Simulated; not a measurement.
# Rb2RuAuS2, PBEsol: a self-consistent calculation at fixed positions

Program: an electronic-structure code (development build), plane waves with its own PAW datasets. The cell is a crystal's, with a point defect. It was generated, and needn't be a real material.

## Input

Lengths are in Å, energies in eV and positions fractional. Keys for the starting density, mixing and convergence are left out.

```yaml
crystal:
  lattice:
    - [3.490451, 4.017296, 0.095269]
    - [3.470448, -4.00094, -0.04971]
    - [-0.045263, -0.117783, -6.606012]
  atoms:
    - { symbol: Rb, position: [0.371828, 0.624255, 0.748444] }
    - { symbol: Rb, position: [0.636845, 0.380224, 0.251971] }
    - { symbol: Ru, position: [0.013328, 0.993974, 0.998681] }
    - { symbol: Au, position: [0.990181, 0.997499, 0.503517] }
    - { symbol: S, position: [0.782693, 0.208406, 0.747252] }
    - { symbol: S, position: [0.209986, 0.812718, 0.251726] }
kpoints:
  mp_grid: { grid: [4, 4, 3], shift: [0.0, 0.5, 0.0] }
magnetization:
  spin_polarized: false
scf:
  occupations: { method: fermi_dirac }
  lower_state_search: "off"
hamiltonian:
  pseudopotentials: { kind: paw }
  xc: pbesol
total_charge: -1
basis:
  ecutwfc: 420
```

## Result

- Free energy: -27021.4430 eV per cell, -4503.5738 eV per atom (its zero depends on the PAW datasets)
- Energy extrapolated to zero smearing: -27021.3343 eV per cell
- Valence electrons: 66
- k-points at the start of the run: 24
- Spin: not polarised

Electrons near each atom are the smooth valence density's integral over a sphere (radii in Å: Rb 1.40, Ru 1.40, Au 1.40, S 1.32). The spheres may overlap, only waves up to 11 Å⁻¹ are summed, and the values aren't ionic charges.

| Atom | Electrons |
|---|---|
| Rb 1 | 7.49 |
| Rb 2 | 7.49 |
| Ru 3 | 15.09 |
| Au 4 | 17.93 |
| S 5 | 5.39 |
| S 6 | 5.50 |

Long-wave Fourier components of the smooth valence density, as its integral over the cell times exp(-iG·r), in electrons:

| h k l | d, Å | Re | Im |
|---|---|---|---|
| 0 0 1 | 6.602 | -2.93 | 0.52 |
| 1 0 0 | 5.267 | 22.7 | 0.16 |
| 0 1 0 | 5.244 | 23.0 | 0.69 |
| 1 0 -1 | 4.186 | -3.13 | -1.98 |
| 0 1 1 | 4.133 | -2.86 | 0.29 |
| 0 1 -1 | 4.079 | -1.79 | 0.24 |
| 1 0 1 | 4.051 | -1.49 | -1.95 |
| 1 -1 0 | 4.007 | 19.2 | -1.39 |
| 1 -1 -1 | 3.481 | 10.9 | -2.11 |
| 1 1 0 | 3.480 | 40.0 | -0.16 |
| 1 -1 1 | 3.372 | -14.7 | -1.73 |
| 0 0 2 | 3.301 | 7.69 | -0.43 |
| 1 1 -1 | 3.096 | -1.22 | -1.75 |
| 1 1 1 | 3.062 | -3.42 | -0.97 |

This state isn't known to be the ground state.
